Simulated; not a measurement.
# As2Mn2Sc2, r2SCAN: a self-consistent calculation at fixed positions

Program: an electronic-structure code (development build), plane waves with its own PAW datasets. The cell is a known structure type with other elements put in, then strained and with its atoms displaced. It was generated, and needn't be a real material.

## Input

Lengths are in Å, energies in eV and positions fractional. Keys for the starting density, mixing and convergence are left out.

```yaml
crystal:
  lattice:
    - [4.024677, -0.041822, -0.014536]
    - [-0.041822, 4.088841, -0.00799]
    - [-0.024458, -0.013443, 6.798016]
  atoms:
    - { symbol: As, position: [0.023123, 0.497285, 0.219812] }
    - { symbol: As, position: [0.565238, 0.993931, 0.778482] }
    - { symbol: Mn, position: [0.041076, 0.007416, 0.983787] }
    - { symbol: Mn, position: [0.517122, 0.510208, 0.013784] }
    - { symbol: Sc, position: [0.968588, 0.516663, 0.636917] }
    - { symbol: Sc, position: [0.468294, 0.991662, 0.32282] }
kpoints:
  mp_grid: { grid: [5, 5, 3], shift: [0.5, 0.0, 0.0] }
magnetization:
  spin_polarized: false
scf:
  occupations: { method: fermi_dirac, width: 0.0428 }
  lower_state_search: "off"
hamiltonian:
  pseudopotentials: { kind: paw }
  xc: r2scan
basis:
  ecutwfc: 500
```

## Result

- Free energy: -21820.0680 eV per cell, -3636.6780 eV per atom (its zero depends on the PAW datasets)
- Energy extrapolated to zero smearing: -21820.0462 eV per cell
- Valence electrons: 82
- k-points at the start of the run: 38
- Spin: not polarised

Electrons near each atom are the smooth valence density's integral over a sphere (radii in Å: As 1.40, Mn 1.40, Sc 1.40). The spheres may overlap, only waves up to 11 Å⁻¹ are summed, and the values aren't ionic charges.

| Atom | Electrons |
|---|---|
| As 1 | 14.34 |
| As 2 | 14.30 |
| Mn 3 | 14.59 |
| Mn 4 | 14.58 |
| Sc 5 | 9.39 |
| Sc 6 | 9.44 |

Long-wave Fourier components of the smooth valence density, as its integral over the cell times exp(-iG·r), in electrons:

| h k l | d, Å | Re | Im |
|---|---|---|---|
| 0 0 1 | 6.798 | 22.2 | -1.12 |
| 0 1 0 | 4.088 | 0.05 | 1.72 |
| 1 0 0 | 4.024 | 0.51 | 1.19 |
| 0 1 -1 | 3.510 | 2.07 | -12.6 |
| 0 1 1 | 3.497 | 0.66 | 11.8 |
| 1 0 -1 | 3.474 | 6.30 | 5.54 |
| 1 0 1 | 3.452 | -9.35 | -8.53 |
| 0 0 2 | 3.399 | -3.59 | -1.25 |
| 1 -1 0 | 2.898 | -10.3 | 0.57 |
| 1 1 0 | 2.839 | -10.9 | -2.05 |
| 1 -1 -1 | 2.668 | 23.5 | -1.84 |
| 1 -1 1 | 2.663 | 19.9 | 1.82 |
| 1 1 -1 | 2.627 | 23.9 | -4.01 |
| 0 1 -2 | 2.619 | -3.03 | -20.2 |

This state isn't known to be the ground state.
